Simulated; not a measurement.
# Sn2SrV2, HSE06: a self-consistent calculation at fixed positions

Program: an electronic-structure code (development build), plane waves with its own PAW datasets. The cell is a known structure type with other elements put in, at an estimated volume. It was generated, and needn't be a real material.

## Input

Lengths are in Å, energies in eV and positions fractional. Keys for the starting density, mixing and convergence are left out.

```yaml
crystal:
  lattice:
    - [0.0, 4.2737783, 0.0]
    - [4.2737783, 0.0, 0.0]
    - [2.13688915, 2.13688915, -5.36138807]
  atoms:
    - { symbol: Sn, position: [0.378, 0.378, 0.244] }
    - { symbol: Sn, position: [0.622, 0.622, 0.756] }
    - { symbol: Sr, position: [0.0, 0.0, 0.0] }
    - { symbol: V, position: [0.75, 0.25, 0.5], spin: 2.0 }
    - { symbol: V, position: [0.25, 0.75, 0.5], spin: 2.0 }
kpoints:
  mp_grid: { grid: [5, 5, 4], shift: [0, 0, 0] }
magnetization:
  spin_polarized: true
scf:
  occupations: { method: fermi_dirac }
hamiltonian:
  pseudopotentials: { kind: paw }
  xc: hse06
basis:
  ecutwfc: 420
```

## Result

- Free energy: -21424.6484 eV per cell, -4284.9297 eV per atom (its zero depends on the PAW datasets)
- Energy extrapolated to zero smearing: -21424.6236 eV per cell
- Valence electrons: 64
- k-points at the start of the run: 33
- Spin: collinear
- Total spin moment of the cell: about 5.3 μB

Electrons near each atom are the smooth valence density's integral over a sphere (radii in Å: Sn 1.40, Sr 1.40, V 1.40). The spheres may overlap, only waves up to 11 Å⁻¹ are summed, and the values aren't ionic charges. The spin moments are the program's own, from other spheres that don't overlap.

| Atom | Electrons | Spin moment, μB |
|---|---|---|
| Sn 1 | 12.88 | -0.05 |
| Sn 2 | 12.88 | -0.05 |
| Sr 3 | 8.17 | 0.00 |
| V 4 | 12.36 | 2.18 |
| V 5 | 12.36 | 2.18 |

Long-wave Fourier components of the smooth valence density, as its integral over the cell times exp(-iG·r), in electrons:

| h k l | d, Å | Re | Im |
|---|---|---|---|
| 0 0 1 | 5.361 | -13.9 | 0.00 |
| 0 1 0 | 3.970 | -8.35 | 0.00 |
| 0 1 1 | 3.970 | -8.35 | 0.00 |
| 1 0 0 | 3.970 | -8.35 | 0.00 |
| 1 0 1 | 3.970 | -8.35 | 0.00 |
| 1 1 1 | 3.022 | 4.41 | 0.00 |
| 1 -1 0 | 3.022 | 4.41 | 0.00 |
| 0 1 2 | 2.742 | 14.2 | 0.00 |
| 0 1 -1 | 2.742 | 14.2 | 0.00 |
| 1 0 2 | 2.742 | 14.2 | 0.00 |
| 1 0 -1 | 2.742 | 14.2 | 0.00 |
| 0 0 2 | 2.681 | 4.40 | 0.00 |
| 1 1 0 | 2.633 | 19.5 | 0.00 |
| 1 1 2 | 2.633 | 19.5 | 0.00 |

This state isn't known to be the ground state.
